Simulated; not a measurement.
# SnSrLi2Se4, PBE: a self-consistent calculation at fixed positions

Program: an electronic-structure code (development build), plane waves with its own PAW datasets. The cell is a known structure type with other elements put in, then strained and with its atoms displaced. It was generated, and needn't be a real material.

## Input

Lengths are in Å, energies in eV and positions fractional. Keys for the starting density, mixing and convergence are left out.

```yaml
crystal:
  lattice:
    - [-3.452015, 3.438111, 4.103309]
    - [3.436742, -3.448492, 4.099195]
    - [3.455729, 3.452206, -4.112039]
  atoms:
    - { symbol: Sn, position: [0.98613, 0.974479, 0.992335] }
    - { symbol: Sr, position: [0.517663, 0.495327, 0.007055] }
    - { symbol: Li, position: [0.230647, 0.767102, 0.518978] }
    - { symbol: Li, position: [0.742058, 0.251374, 0.505026] }
    - { symbol: Se, position: [0.036286, 0.045918, 0.401614] }
    - { symbol: Se, position: [0.966772, 0.371274, 0.017677] }
    - { symbol: Se, position: [0.627543, 0.634485, 0.592416] }
    - { symbol: Se, position: [0.379641, 0.969605, 0.003005] }
kpoints:
  mp_grid: { grid: [4, 4, 4], shift: [0.5, 0.5, 0.0] }
magnetization:
  spin_polarized: false
scf:
  occupations: { method: fermi_dirac }
  lower_state_search: "off"
hamiltonian:
  pseudopotentials: { kind: paw }
  xc: pbe
basis:
  ecutwfc: 420
```

## Result

- Free energy: -31862.3768 eV per cell, -3982.7971 eV per atom (its zero depends on the PAW datasets)
- Energy extrapolated to zero smearing: -31862.3768 eV per cell
- Valence electrons: 94
- k-points at the start of the run: 32
- Spin: not polarised

Electrons near each atom are the smooth valence density's integral over a sphere (radii in Å: Sn 1.40, Sr 1.40, Li 1.40, Se 1.40). The spheres may overlap, only waves up to 11 Å⁻¹ are summed, and the values aren't ionic charges.

| Atom | Electrons |
|---|---|
| Sn 1 | 12.64 |
| Sr 2 | 7.97 |
| Li 3 | 2.79 |
| Li 4 | 2.73 |
| Se 5 | 15.24 |
| Se 6 | 15.13 |
| Se 7 | 15.24 |
| Se 8 | 15.14 |

Long-wave Fourier components of the smooth valence density, as its integral over the cell times exp(-iG·r), in electrons:

| h k l | d, Å | Re | Im |
|---|---|---|---|
| 1 0 -1 | 5.287 | 11.3 | 2.90 |
| 0 1 -1 | 5.282 | 14.0 | -0.15 |
| 1 0 0 | 5.269 | 11.6 | 1.99 |
| 0 1 0 | 5.267 | 12.3 | 0.57 |
| 0 0 1 | 4.875 | 18.0 | -1.64 |
| 1 -1 0 | 4.870 | 17.7 | -0.63 |
| 1 1 -1 | 4.101 | -12.8 | 1.98 |
| 1 -1 -1 | 3.446 | -22.1 | -2.36 |
| 1 -1 1 | 3.445 | -20.5 | -0.74 |
| 1 1 -2 | 3.145 | 15.0 | -34.5 |
| 2 0 -1 | 3.138 | 15.7 | 37.6 |
| 0 2 -1 | 3.136 | 16.1 | 38.7 |
| 1 1 0 | 3.132 | 13.2 | -33.8 |
| 1 0 -2 | 2.891 | -2.78 | -17.5 |

This state isn't known to be the ground state.
